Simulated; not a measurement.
# TbGe2Co2, PBE: a self-consistent calculation at fixed positions

Program: an electronic-structure code (development build), plane waves with its own PAW datasets. The cell matches entry 1006161 of the Crystallography Open Database, at 0.977 times its volume per atom.

## Input

Lengths are in Å, energies in eV and positions fractional. Keys for the starting density, mixing and convergence are left out.

```yaml
crystal:
  lattice:
    - [-1.97425513, 1.97425513, 5.01279206]
    - [1.97425513, -1.97425513, 5.01279206]
    - [1.97425513, 1.97425513, -5.01279206]
  atoms:
    - { symbol: Tb, position: [0.0, 0.0, 0.0] }
    - { symbol: Ge, position: [0.3725, 0.3725, 0.0] }
    - { symbol: Ge, position: [0.6275, 0.6275, 0.0] }
    - { symbol: Co, position: [0.75, 0.25, 0.5] }
    - { symbol: Co, position: [0.25, 0.75, 0.5] }
kpoints:
  mp_grid: { grid: [5, 5, 6], shift: [0.5, 0.5, 0.0] }
magnetization:
  spin_polarized: true
scf:
  occupations: { method: fermi_dirac }
hamiltonian:
  pseudopotentials: { kind: paw }
  xc: pbe
basis:
  ecutwfc: 420
```

## Result

- Free energy: -28789.0438 eV per cell, -5757.8088 eV per atom (its zero depends on the PAW datasets)
- Energy extrapolated to zero smearing: -28788.9137 eV per cell
- Valence electrons: 81
- k-points at the start of the run: 48
- Spin: collinear
- Total spin moment of the cell: about 6.1 μB

Electrons near each atom are the smooth valence density's integral over a sphere (radii in Å: Tb 1.40, Ge 1.40, Co 1.39). The spheres may overlap, only waves up to 11 Å⁻¹ are summed, and the values aren't ionic charges. The spin moments are the program's own, from other spheres that don't overlap.

| Atom | Electrons | Spin moment, μB |
|---|---|---|
| Tb 1 | 16.86 | 5.87 |
| Ge 2 | 13.43 | -0.01 |
| Ge 3 | 13.43 | -0.01 |
| Co 4 | 16.94 | 0.10 |
| Co 5 | 16.94 | 0.10 |

Long-wave Fourier components of the smooth valence density, as its integral over the cell times exp(-iG·r), in electrons:

| h k l | d, Å | Re | Im |
|---|---|---|---|
| 1 1 -1 | 5.013 | -15.7 | 0.00 |
| 0 1 0 | 3.674 | -1.70 | 0.00 |
| 0 1 -1 | 3.674 | -1.70 | 0.00 |
| 1 0 0 | 3.674 | -1.70 | 0.00 |
| 1 0 -1 | 3.674 | -1.70 | 0.00 |
| 0 0 1 | 2.792 | 5.06 | 0.00 |
| 1 -1 0 | 2.792 | 5.06 | 0.00 |
| 1 2 -2 | 2.551 | 23.0 | 0.00 |
| 1 2 -1 | 2.551 | 23.0 | 0.00 |
| 2 1 -2 | 2.551 | 23.0 | 0.00 |
| 2 1 -1 | 2.551 | 23.0 | 0.00 |
| 2 2 -2 | 2.506 | 15.1 | 0.00 |
| 0 2 -1 | 2.439 | 31.3 | 0.00 |
| 1 1 0 | 2.439 | 31.3 | 0.00 |

This state isn't known to be the ground state. An open f shell has many self-consistent states, and a run often ends in a higher one.
